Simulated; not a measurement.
# Sc2Sb2, a composed functional: a self-consistent calculation at fixed positions

Program: an electronic-structure code (development build), plane waves with its own PAW datasets. The cell is a slab in vacuum. It was generated, and needn't be a real material.

## Input

Lengths are in Å, energies in eV and positions fractional. Keys for the starting density, mixing and convergence are left out.

```yaml
crystal:
  lattice:
    - [4.151534, 0.0, 0.0]
    - [2.092223, 3.604873, 0.0]
    - [0.0, 0.0, 22.06883905]
  atoms:
    - { symbol: Sc, position: [0.094302, 0.073271, 0.38515846] }
    - { symbol: Sc, position: [0.426876, 0.407573, 0.53865211] }
    - { symbol: Sb, position: [0.759493, 0.73243, 0.4623925] }
    - { symbol: Sb, position: [0.115529, 0.051193, 0.61484154] }
kpoints:
  mp_grid: { grid: [5, 5, 1], shift: [0.0, 0.0, 0.0] }
magnetization:
  spin_polarized: false
scf:
  occupations: { method: fermi_dirac }
  lower_state_search: "off"
hamiltonian:
  pseudopotentials: { kind: paw }
  xc: { exchange: r2scan, correlation: pbe }
efield:
  axis: 3
  dipole_correction: true
basis:
  ecutwfc: 500
```

## Result

- Free energy: -17279.1385 eV per cell, -4319.7846 eV per atom (its zero depends on the PAW datasets)
- Energy extrapolated to zero smearing: -17279.0562 eV per cell
- Valence electrons: 52
- k-points at the start of the run: 13
- Spin: not polarised

Electrons near each atom are the smooth valence density's integral over a sphere (radii in Å: Sc 1.40, Sb 1.40). The spheres may overlap, only waves up to 11 Å⁻¹ are summed, and the values aren't ionic charges.

| Atom | Electrons |
|---|---|
| Sc 1 | 9.24 |
| Sc 2 | 9.45 |
| Sb 3 | 13.31 |
| Sb 4 | 13.04 |

Long-wave Fourier components of the smooth valence density, as the integral over the cell of the density times exp(-iG·r), in electrons:

| h k l | d, Å | Re | Im |
|---|---|---|---|
| 0 0 1 | 22.069 | -44.2 | 1.81 |
| 0 0 2 | 11.034 | 25.1 | -2.27 |
| 0 0 3 | 7.356 | -4.61 | 0.78 |
| 0 0 4 | 5.517 | -8.33 | 2.01 |
| 0 0 5 | 4.414 | 10.4 | -4.62 |
| 0 0 6 | 3.678 | -4.44 | 5.77 |
| 0 1 0 | 3.605 | 8.78 | -0.08 |
| 1 1 0 | 3.605 | 1.96 | -9.23 |
| 1 0 0 | 3.591 | 7.58 | -3.64 |
| 0 1 1 | 3.558 | -1.66 | -0.23 |
| 0 1 -1 | 3.558 | -8.42 | -2.37 |
| 1 1 1 | 3.558 | 0.18 | 10.0 |
| 1 1 -1 | 3.558 | -0.25 | 1.38 |
| 1 0 1 | 3.544 | 0.57 | 0.73 |

This state isn't known to be the ground state.
